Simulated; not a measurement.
# CHCl3, r2SCAN: a self-consistent calculation at fixed positions

Program: an electronic-structure code (development build), plane waves with its own PAW datasets. The system is an isolated atom, molecule or cluster in a periodic box.

## Input

Lengths are in Å, energies in eV and positions fractional. Keys for the starting density, mixing and convergence are left out.

```yaml
crystal:
  lattice:
    - [13.641795, 0.0, 0.0]
    - [0.0, 13.465579, 0.0]
    - [0.0, 0.0, 13.047561]
  atoms:
    - { symbol: C, position: [0.520693902, 0.486190654, 0.490763232] }
    - { symbol: H, position: [0.520740884, 0.453269779, 0.416607433] }
    - { symbol: Cl, position: [0.398460094, 0.527409837, 0.52360593] }
    - { symbol: Cl, position: [0.56043277, 0.403674484, 0.583392567] }
    - { symbol: Cl, position: [0.601539906, 0.596325516, 0.491532755] }
kpoints:
  mp_grid: { grid: [1, 1, 1], shift: [0.0, 0.0, 0.0] }
magnetization:
  spin_polarized: false
scf:
  occupations: { method: fixed }
  lower_state_search: "off"
hamiltonian:
  pseudopotentials: { kind: paw }
  xc: r2scan
basis:
  ecutwfc: 500
```

## Result

- Free energy: -3519.3116 eV per cell, -703.8623 eV per atom (its zero depends on the PAW datasets)
- Valence electrons: 26
- k-points at the start of the run: 1
- Spin: not polarised

Electrons near each atom are the smooth valence density's integral over a sphere (radii in Å: C 1.06, H 0.66, Cl 1.28). The spheres may overlap, only waves up to 11 Å⁻¹ are summed, and the values aren't ionic charges.

| Atom | Electrons |
|---|---|
| C 1 | 4.22 |
| H 2 | 0.91 |
| Cl 3 | 6.31 |
| Cl 4 | 6.40 |
| Cl 5 | 6.27 |

Long-wave Fourier components of the smooth valence density, as its integral over the cell times exp(-iG·r), in electrons:

| h k l | d, Å | Re | Im |
|---|---|---|---|
| 1 0 0 | 13.642 | -21.9 | 3.12 |
| 0 1 0 | 13.466 | -22.5 | 0.62 |
| 0 0 1 | 13.048 | -23.9 | 3.37 |
| 1 1 0 | 9.583 | 18.9 | -1.89 |
| 1 -1 0 | 9.583 | 19.1 | -2.03 |
| 1 0 1 | 9.429 | 19.8 | -5.62 |
| 1 0 -1 | 9.429 | 20.5 | 0.20 |
| 0 1 1 | 9.370 | 22.5 | -3.81 |
| 0 1 -1 | 9.370 | 19.0 | 1.67 |
| 1 1 1 | 7.724 | -18.6 | 5.20 |
| 1 1 -1 | 7.724 | -15.8 | -1.15 |
| 1 -1 1 | 7.724 | -16.0 | 2.80 |
| 1 -1 -1 | 7.724 | -19.5 | -0.21 |
| 2 0 0 | 6.821 | 12.1 | -5.25 |

This state isn't known to be the ground state.
